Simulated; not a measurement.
# Bi2Pd2Te, a composed functional: a self-consistent calculation at fixed positions

Program: an electronic-structure code (development build), plane waves with its own PAW datasets. The cell is a known structure type with other elements put in, at an estimated volume. It was generated, and needn't be a real material.

## Input

Lengths are in Å, energies in eV and positions fractional. Keys for the starting density, mixing and convergence are left out.

```yaml
crystal:
  lattice:
    - [3.954505, 0.0, 0.0]
    - [-1.977253, 3.424707, 0.0]
    - [-1.977253, 1.141569, 9.181798]
  atoms:
    - { symbol: Bi, position: [0.39806, 0.60194, 0.19418] }
    - { symbol: Bi, position: [0.60194, 0.39806, 0.80582] }
    - { symbol: Pd, position: [0.2116, 0.7884, 0.6348] }
    - { symbol: Pd, position: [0.7884, 0.2116, 0.3652] }
    - { symbol: Te, position: [0.0, 0.0, 0.0] }
kpoints:
  mp_grid: { grid: [4, 4, 1], shift: [0, 0, 0] }
magnetization:
  spin_polarized: false
scf:
  occupations: { method: methfessel_paxton, width: 0.0135 }
hamiltonian:
  pseudopotentials: { kind: paw }
  xc:
    exchange: pbe
    correlation: pbe
    exx: [{ coeff: 0.189, omega: 0.94 }, { coeff: 0.075 }]
basis:
  ecutwfc: 420
```

## Result

The hybrid ran on the mesh above. Its free energy and density were then corrected to a 5×5×2 mesh, by adding the change that a PBE run showed between the two meshes.

- Free energy: -45726.7032 eV per cell, -9145.3406 eV per atom (its zero depends on the PAW datasets)
- Valence electrons: 82
- k-points at the start of the run: 7
- Spin: not polarised

Electrons near each atom are the smooth valence density's integral over a sphere (radii in Å: Bi 1.40, Pd 1.40, Te 1.40). The spheres may overlap, only waves up to 11 Å⁻¹ are summed, and the values aren't ionic charges.

| Atom | Electrons |
|---|---|
| Bi 1 | 12.94 |
| Bi 2 | 12.94 |
| Pd 3 | 17.18 |
| Pd 4 | 17.18 |
| Te 5 | 14.33 |

Long-wave Fourier components of the smooth valence density, as its integral over the cell times exp(-iG·r), in electrons:

| h k l | d, Å | Re | Im |
|---|---|---|---|
| 0 0 1 | 9.182 | 1.69 | 0.00 |
| 0 0 2 | 4.591 | -8.23 | 0.00 |
| 0 1 0 | 3.398 | 2.18 | 0.00 |
| 1 0 0 | 3.398 | 2.18 | 0.00 |
| 1 -1 -1 | 3.398 | 2.19 | 0.00 |
| 0 1 1 | 3.324 | -7.15 | 0.00 |
| 1 0 -1 | 3.324 | -7.15 | 0.00 |
| 1 -1 0 | 3.324 | -7.15 | 0.00 |
| 0 1 -1 | 3.066 | 9.71 | 0.00 |
| 1 0 1 | 3.066 | 9.71 | 0.00 |
| 1 -1 -2 | 3.066 | 9.71 | 0.00 |
| 0 0 3 | 3.061 | 15.3 | 0.00 |
| 1 0 -2 | 2.909 | 45.5 | 0.00 |
| 1 -1 1 | 2.909 | 45.5 | 0.00 |

This state isn't known to be the ground state.
